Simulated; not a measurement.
# O6TaYSc2, PBE: a self-consistent calculation at fixed positions

Program: an electronic-structure code (development build), plane waves with its own PAW datasets. The cell is a known structure type with other elements put in, at an estimated volume. It was generated, and needn't be a real material.

## Input

Lengths are in Å, energies in eV and positions fractional. Keys for the starting density, mixing and convergence are left out.

```yaml
crystal:
  lattice:
    - [0.0, 5.457758, 0.0]
    - [5.457758, 0.0, 0.0]
    - [2.728879, 2.728879, -3.87063]
  atoms:
    - { symbol: O, position: [0.278, 0.242, 0.0] }
    - { symbol: O, position: [0.242, 0.722, 0.0] }
    - { symbol: O, position: [0.722, 0.758, 0.0] }
    - { symbol: O, position: [0.758, 0.278, 0.0] }
    - { symbol: Ta, position: [0.5, 0.5, 0.0] }
    - { symbol: O, position: [0.269, 0.269, 0.462] }
    - { symbol: O, position: [0.731, 0.731, 0.538] }
    - { symbol: "Y", position: [0.0, 0.0, 0.0] }
    - { symbol: Sc, position: [0.75, 0.25, 0.5] }
    - { symbol: Sc, position: [0.25, 0.75, 0.5] }
kpoints:
  mp_grid: { grid: [4, 4, 5], shift: [0.5, 0.5, 0.0] }
magnetization:
  spin_polarized: false
scf:
  occupations: { method: methfessel_paxton, width: 0.2435 }
  lower_state_search: "off"
hamiltonian:
  pseudopotentials: { kind: paw }
  xc: pbe
basis:
  ecutwfc: 420
```

## Result

- Free energy: -21463.1074 eV per cell, -2146.3107 eV per atom (its zero depends on the PAW datasets)
- Energy extrapolated to zero smearing: -21463.1105 eV per cell
- Valence electrons: 82
- k-points at the start of the run: 40
- Spin: not polarised

Electrons near each atom are the smooth valence density's integral over a sphere (radii in Å: O 0.95, Ta 1.40, Y 1.40, Sc 1.40). The spheres may overlap, only waves up to 11 Å⁻¹ are summed, and the values aren't ionic charges.

| Atom | Electrons |
|---|---|
| O 1 | 5.88 |
| O 2 | 5.88 |
| O 3 | 5.88 |
| O 4 | 5.88 |
| Ta 5 | 13.77 |
| O 6 | 5.91 |
| O 7 | 5.91 |
| Y 8 | 10.16 |
| Sc 9 | 9.30 |
| Sc 10 | 9.30 |

Long-wave Fourier components of the smooth valence density, as its integral over the cell times exp(-iG·r), in electrons:

| h k l | d, Å | Re | Im |
|---|---|---|---|
| 0 1 0 | 4.461 | -4.10 | 0.00 |
| 0 1 1 | 4.461 | -4.10 | 0.00 |
| 1 0 0 | 4.461 | -4.10 | 0.00 |
| 1 0 1 | 4.461 | -4.10 | 0.00 |
| 0 0 1 | 3.871 | 10.7 | 0.00 |
| 1 1 1 | 3.859 | 10.2 | 0.00 |
| 1 -1 0 | 3.859 | 10.2 | 0.00 |
| 1 1 0 | 2.733 | 13.9 | 0.00 |
| 1 1 2 | 2.733 | 13.9 | 0.00 |
| 1 -1 1 | 2.733 | 13.9 | 0.00 |
| 1 -1 -1 | 2.733 | 13.9 | 0.00 |
| 0 2 1 | 2.729 | 14.4 | 0.00 |
| 2 0 1 | 2.729 | 14.4 | 0.00 |
| 0 1 2 | 2.333 | 0.88 | 0.00 |

This state isn't known to be the ground state.
